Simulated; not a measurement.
# Zn2Fe4O8, PBE: a self-consistent calculation at fixed positions

Program: an electronic-structure code (development build), plane waves with its own PAW datasets. The cell matches entry 9012441 of the Crystallography Open Database, at 0.999 times its volume per atom.

## Input

Lengths are in Å, energies in eV and positions fractional. Keys for the starting density, mixing and convergence are left out.

```yaml
crystal:
  lattice:
    - [0.0, 4.207063, 4.207063]
    - [4.207063, 0.0, 4.207063]
    - [4.207063, 4.207063, 0.0]
  atoms:
    - { symbol: Zn, position: [0.0, 0.0, 0.0] }
    - { symbol: Zn, position: [0.25, 0.25, 0.25] }
    - { symbol: Fe, position: [0.625, 0.625, 0.625] }
    - { symbol: Fe, position: [0.125, 0.625, 0.625] }
    - { symbol: Fe, position: [0.625, 0.625, 0.125] }
    - { symbol: Fe, position: [0.625, 0.125, 0.625] }
    - { symbol: O, position: [0.38, 0.38, 0.38] }
    - { symbol: O, position: [0.39, 0.87, 0.87] }
    - { symbol: O, position: [0.38, 0.38, 0.86] }
    - { symbol: O, position: [0.87, 0.39, 0.87] }
    - { symbol: O, position: [0.86, 0.38, 0.38] }
    - { symbol: O, position: [0.87, 0.87, 0.87] }
    - { symbol: O, position: [0.38, 0.86, 0.38] }
    - { symbol: O, position: [0.87, 0.87, 0.39] }
kpoints:
  mp_grid: { grid: [4, 4, 4], shift: [0.0, 0.0, 0.0] }
magnetization:
  spin_polarized: false
scf:
  occupations: { method: fermi_dirac }
  lower_state_search: "off"
hamiltonian:
  pseudopotentials: { kind: paw }
  xc: pbe
basis:
  ecutwfc: 420
```

## Result

- Free energy: -29094.5840 eV per cell, -2078.1846 eV per atom (its zero depends on the PAW datasets)
- Energy extrapolated to zero smearing: -29094.2149 eV per cell
- Valence electrons: 136
- k-points at the start of the run: 8
- Spin: not polarised

Electrons near each atom are the smooth valence density's integral over a sphere (radii in Å: Zn 1.40, Fe 1.40, O 0.95). The spheres may overlap, only waves up to 11 Å⁻¹ are summed, and the values aren't ionic charges.

| Atom | Electrons |
|---|---|
| Zn 1 | 12.22 |
| Zn 2 | 12.22 |
| Fe 3 | 15.82 |
| Fe 4 | 15.82 |
| Fe 5 | 15.82 |
| Fe 6 | 15.82 |
| O 7 | 5.63 |
| O 8 | 5.63 |
| O 9 | 5.63 |
| O 10 | 5.63 |
| O 11 | 5.63 |
| O 12 | 5.63 |
| O 13 | 5.63 |
| O 14 | 5.63 |

Long-wave Fourier components of the smooth valence density, as its integral over the cell times exp(-iG·r), in electrons:

| h k l | d, Å | Re | Im |
|---|---|---|---|
| 0 0 1 | 4.858 | -10.7 | 10.7 |
| 0 1 0 | 4.858 | -10.7 | 10.7 |
| 1 0 0 | 4.858 | -10.7 | 10.7 |
| 1 1 1 | 4.858 | -10.7 | -10.7 |
| 0 1 -1 | 2.975 | 16.8 | 0.00 |
| 1 0 -1 | 2.975 | 16.8 | 0.00 |
| 1 1 2 | 2.975 | 16.8 | 0.00 |
| 1 2 1 | 2.975 | 16.8 | 0.00 |
| 1 -1 0 | 2.975 | 16.8 | 0.00 |
| 2 1 1 | 2.975 | 16.8 | 0.00 |
| 0 1 2 | 2.537 | 21.7 | 21.7 |
| 0 2 1 | 2.537 | 21.7 | 21.7 |
| 1 0 2 | 2.537 | 21.7 | 21.7 |
| 1 2 2 | 2.537 | 21.7 | -21.7 |

This state isn't known to be the ground state.
